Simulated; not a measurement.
# Ni2F4, r2SCAN: a self-consistent calculation at fixed positions

Program: an electronic-structure code (development build), plane waves with its own PAW datasets. The cell is a known structure type with other elements put in, at an estimated volume. It was generated, and needn't be a real material.

## Input

Lengths are in Å, energies in eV and positions fractional. Keys for the starting density, mixing and convergence are left out.

```yaml
crystal:
  lattice:
    - [4.6070671, 0.0, 0.0]
    - [0.0, 4.6070671, 0.0]
    - [0.0, 0.0, 3.02846329]
  atoms:
    - { symbol: Ni, position: [0.0, 0.0, 0.0], spin: 2.0 }
    - { symbol: Ni, position: [0.5, 0.5, 0.5], spin: -2.0 }
    - { symbol: F, position: [0.304, 0.304, 0.0] }
    - { symbol: F, position: [0.696, 0.696, 0.0] }
    - { symbol: F, position: [0.804, 0.196, 0.5] }
    - { symbol: F, position: [0.196, 0.804, 0.5] }
kpoints:
  mp_grid: { grid: [4, 4, 6], shift: [0.5, 0.5, 0.0] }
magnetization:
  spin_polarized: true
scf:
  occupations: { method: fermi_dirac }
hamiltonian:
  pseudopotentials: { kind: paw }
  xc: r2scan
basis:
  ecutwfc: 500
```

## Result

- Free energy: -14931.5114 eV per cell, -2488.5852 eV per atom (its zero depends on the PAW datasets)
- Energy extrapolated to zero smearing: -14931.5114 eV per cell
- Valence electrons: 64
- k-points at the start of the run: 24
- Spin: collinear
- Total spin moment of the cell: about 0.0 μB

Electrons near each atom are the smooth valence density's integral over a sphere (radii in Å: Ni 1.38, F 0.96). The spheres may overlap, only waves up to 11 Å⁻¹ are summed, and the values aren't ionic charges. The spin moments are the program's own, from other spheres that don't overlap.

| Atom | Electrons | Spin moment, μB |
|---|---|---|
| Ni 1 | 17.74 | 1.70 |
| Ni 2 | 17.74 | -1.70 |
| F 3 | 6.78 | -0.04 |
| F 4 | 6.78 | -0.04 |
| F 5 | 6.78 | 0.04 |
| F 6 | 6.78 | 0.04 |

Long-wave Fourier components of the smooth valence density, as its integral over the cell times exp(-iG·r), in electrons:

| h k l | d, Å | Re | Im |
|---|---|---|---|
| 1 1 0 | 3.258 | 30.2 | 0.00 |
| 1 -1 0 | 3.258 | 30.2 | 0.00 |
| 0 1 1 | 2.531 | 18.1 | 0.00 |
| 0 1 -1 | 2.531 | 18.1 | 0.00 |
| 1 0 1 | 2.531 | 18.1 | 0.00 |
| 1 0 -1 | 2.531 | 18.1 | 0.00 |
| 0 2 0 | 2.304 | 9.06 | 0.00 |
| 2 0 0 | 2.304 | 9.06 | 0.00 |
| 1 1 1 | 2.218 | -15.8 | 0.00 |
| 1 1 -1 | 2.218 | -15.8 | 0.00 |
| 1 -1 1 | 2.218 | 15.8 | 0.00 |
| 1 -1 -1 | 2.218 | 15.8 | 0.00 |
| 1 2 0 | 2.060 | 9.80 | 0.00 |
| 1 -2 0 | 2.060 | -9.80 | 0.00 |

This state isn't known to be the ground state.
